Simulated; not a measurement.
# O8Re2Bi2, a composed functional: a self-consistent calculation at fixed positions

Program: an electronic-structure code (development build), plane waves with its own PAW datasets. The cell is strained, with displaced atoms. It was generated, and needn't be a real material.

## Input

Lengths are in Å, energies in eV and positions fractional. Keys for the starting density, mixing and convergence are left out.

```yaml
crystal:
  lattice:
    - [3.748542, 0.005234, -0.002197]
    - [1.864104, -7.244607, 0.038325]
    - [0.003167, 0.029257, -5.415841]
  atoms:
    - { symbol: O, position: [0.213032, 0.615138, 0.522965] }
    - { symbol: O, position: [0.830141, 0.366967, 0.993449] }
    - { symbol: O, position: [0.820649, 0.368114, 0.484353] }
    - { symbol: O, position: [0.192915, 0.619409, 0.962883] }
    - { symbol: Re, position: [0.075333, 0.835658, 0.752867] }
    - { symbol: Re, position: [0.914106, 0.176413, 0.242594] }
    - { symbol: Bi, position: [0.339789, 0.36756, 0.782273] }
    - { symbol: Bi, position: [0.678538, 0.618745, 0.247171] }
    - { symbol: O, position: [0.607274, 0.80759, 0.777081] }
    - { symbol: O, position: [0.425517, 0.192507, 0.264165] }
    - { symbol: O, position: [0.017713, 0.990605, 0.016626] }
    - { symbol: O, position: [0.012608, 0.997359, 0.497123] }
kpoints:
  mp_grid: { grid: [5, 3, 4], shift: [0.5, 0.0, 0.5] }
magnetization:
  spin_polarized: false
scf:
  occupations: { method: cold, width: 0.0968 }
  lower_state_search: "off"
hamiltonian:
  pseudopotentials: { kind: paw }
  xc: { exchange: rpbe, correlation: vwn5 }
basis:
  ecutwfc: 420
```

## Result

- Free energy: -51571.8112 eV per cell, -4297.6509 eV per atom (its zero depends on the PAW datasets)
- Energy extrapolated to zero smearing: -51571.8098 eV per cell
- Valence electrons: 108
- k-points at the start of the run: 30
- Spin: not polarised

Electrons near each atom are the smooth valence density's integral over a sphere (radii in Å: O 0.95, Re 1.40, Bi 1.40). The spheres may overlap, only waves up to 11 Å⁻¹ are summed, and the values aren't ionic charges.

| Atom | Electrons |
|---|---|
| O 1 | 5.80 |
| O 2 | 5.92 |
| O 3 | 5.85 |
| O 4 | 5.90 |
| Re 5 | 15.08 |
| Re 6 | 15.19 |
| Bi 7 | 12.91 |
| Bi 8 | 12.72 |
| O 9 | 5.90 |
| O 10 | 5.91 |
| O 11 | 5.97 |
| O 12 | 5.88 |

Long-wave Fourier components of the smooth valence density, as its integral over the cell times exp(-iG·r), in electrons:

| h k l | d, Å | Re | Im |
|---|---|---|---|
| 0 1 0 | 7.247 | -6.39 | -1.62 |
| 0 0 1 | 5.416 | 3.60 | 0.81 |
| 0 1 -1 | 4.361 | 14.5 | 0.23 |
| 0 1 1 | 4.316 | -16.2 | -0.61 |
| 1 0 0 | 3.632 | 16.7 | 0.36 |
| 1 1 0 | 3.627 | 20.6 | -0.06 |
| 0 2 0 | 3.623 | -8.05 | 1.44 |
| 0 2 -1 | 3.027 | 32.2 | 3.08 |
| 1 0 1 | 3.022 | 18.6 | -0.49 |
| 1 1 -1 | 3.016 | 19.2 | 0.84 |
| 1 1 1 | 3.011 | -21.3 | 0.46 |
| 1 0 -1 | 3.011 | -18.5 | -0.32 |
| 0 2 1 | 2.997 | -34.1 | 1.78 |
| 1 -1 0 | 2.966 | 9.07 | -0.61 |

This state isn't known to be the ground state.
